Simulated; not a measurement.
# Cd2Te2, r2SCAN0: a self-consistent calculation at fixed positions

Program: an electronic-structure code (development build), plane waves with its own PAW datasets. The cell is strained, with displaced atoms. It was generated, and needn't be a real material.

## Input

Lengths are in Å, energies in eV and positions fractional. Keys for the starting density, mixing and convergence are left out.

```yaml
crystal:
  lattice:
    - [-3.466039, 6.615014, 3.181277]
    - [3.09867, -0.107005, 3.027919]
    - [3.11858, 3.197235, -0.126916]
  atoms:
    - { symbol: Cd, position: [0.971973, 0.936341, 0.011121] }
    - { symbol: Cd, position: [0.525101, 0.526635, 0.919716] }
    - { symbol: Te, position: [0.123735, 0.451979, 0.199904] }
    - { symbol: Te, position: [0.620284, 0.887502, 0.26872] }
kpoints:
  mp_grid: { grid: [2, 3, 3], shift: [0, 0, 0] }
magnetization:
  spin_polarized: false
scf:
  occupations: { method: methfessel_paxton, width: 0.1487 }
hamiltonian:
  pseudopotentials: { kind: paw }
  xc: r2scan0
basis:
  ecutwfc: 500
```

## Result

The hybrid ran on the mesh above. Its free energy and density were then corrected to a 3×5×5 mesh, by adding the change that an r2SCAN run showed between the two meshes.

- Free energy: -30526.6150 eV per cell, -7631.6537 eV per atom (its zero depends on the PAW datasets)
- Valence electrons: 72
- k-points at the start of the run: 10
- Spin: not polarised

Electrons near each atom are the smooth valence density's integral over a sphere (radii in Å: Cd 1.40, Te 1.40). The spheres may overlap, only waves up to 11 Å⁻¹ are summed, and the values aren't ionic charges.

| Atom | Electrons |
|---|---|
| Cd 1 | 18.85 |
| Cd 2 | 18.83 |
| Te 3 | 14.26 |
| Te 4 | 14.34 |

Long-wave Fourier components of the smooth valence density, as its integral over the cell times exp(-iG·r), in electrons:

| h k l | d, Å | Re | Im |
|---|---|---|---|
| 1 0 0 | 7.635 | -0.18 | 5.85 |
| 1 0 1 | 3.913 | 4.55 | -6.54 |
| 2 0 0 | 3.817 | 29.9 | -22.1 |
| 0 1 0 | 3.760 | -3.20 | 12.4 |
| 0 0 1 | 3.733 | 30.6 | -15.4 |
| 0 1 1 | 3.729 | -0.20 | -0.26 |
| 1 -1 0 | 3.692 | 23.4 | 17.6 |
| 1 1 1 | 3.535 | 31.0 | 30.9 |
| 2 0 1 | 3.276 | 7.89 | 3.90 |
| 1 -1 -1 | 3.192 | 6.70 | -12.8 |
| 1 1 0 | 3.124 | 6.28 | 8.03 |
| 2 -1 0 | 3.011 | -2.95 | 2.87 |
| 1 0 -1 | 2.982 | 5.10 | 8.34 |
| 2 1 1 | 2.858 | -2.90 | 7.84 |

This state isn't known to be the ground state.
